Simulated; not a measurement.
# GaNi2Mn, RPBE with spin-orbit coupling: a self-consistent calculation at fixed positions

Program: an electronic-structure code (development build), plane waves with its own PAW datasets. The cell is a known structure type with other elements put in, at an estimated volume. It was generated, and needn't be a real material.

## Input

Lengths are in Å, energies in eV and positions fractional. Keys for the starting density, mixing and convergence are left out.

```yaml
crystal:
  lattice:
    - [0.0, 2.922655, 2.922655]
    - [2.922655, 0.0, 2.922655]
    - [2.922655, 2.922655, 0.0]
  atoms:
    - { symbol: Ga, position: [0.0, 0.0, 0.0] }
    - { symbol: Ni, position: [0.25, 0.25, 0.25] }
    - { symbol: Ni, position: [0.75, 0.75, 0.75] }
    - { symbol: Mn, position: [0.5, 0.5, 0.5] }
kpoints:
  mp_grid: { grid: [5, 5, 5], shift: [0.0, 0.0, 0.0] }
magnetization:
  noncollinear: true
  spin_orbit: true
scf:
  occupations: { method: fermi_dirac }
hamiltonian:
  pseudopotentials: { kind: paw_fr }
  xc: rpbe
basis:
  ecutwfc: 420
```

## Result

- Free energy: -19382.3248 eV per cell, -4845.5812 eV per atom (its zero depends on the PAW datasets)
- Energy extrapolated to zero smearing: -19382.1753 eV per cell
- Valence electrons: 64
- k-points at the start of the run: 10
- Spin: spinor wavefunctions, with every site's spin moment under 0.01 μB

Electrons near each atom are the smooth valence density's integral over a sphere (radii in Å: Ga 1.40, Ni 1.38, Mn 1.40). The spheres may overlap, only waves up to 11 Å⁻¹ are summed, and the values aren't ionic charges.

| Atom | Electrons |
|---|---|
| Ga 1 | 12.47 |
| Ni 2 | 17.93 |
| Ni 3 | 17.93 |
| Mn 4 | 14.75 |

Long-wave Fourier components of the smooth valence density, as its integral over the cell times exp(-iG·r), in electrons:

| h k l | d, Å | Re | Im |
|---|---|---|---|
| 0 1 0 | 3.375 | -1.48 | 0.00 |
| 1 0 0 | 3.375 | -1.48 | 0.00 |
| 0 0 1 | 3.375 | -1.48 | 0.00 |
| 1 1 1 | 3.375 | -1.48 | 0.00 |
| 0 1 1 | 2.923 | -7.73 | 0.00 |
| 1 0 1 | 2.923 | -7.73 | 0.00 |
| 1 1 0 | 2.923 | -7.73 | 0.00 |
| 1 -1 0 | 2.067 | 36.3 | 0.00 |
| 0 1 -1 | 2.067 | 36.3 | 0.00 |
| 1 0 -1 | 2.067 | 36.3 | 0.00 |
| 1 2 1 | 2.067 | 36.3 | 0.00 |
| 2 1 1 | 2.067 | 36.3 | 0.00 |
| 1 1 2 | 2.067 | 36.3 | 0.00 |
| 0 2 1 | 1.762 | -0.24 | 0.00 |

A later search on this cell and these settings reached a state 321 meV per atom lower, so the state above isn't the ground state.
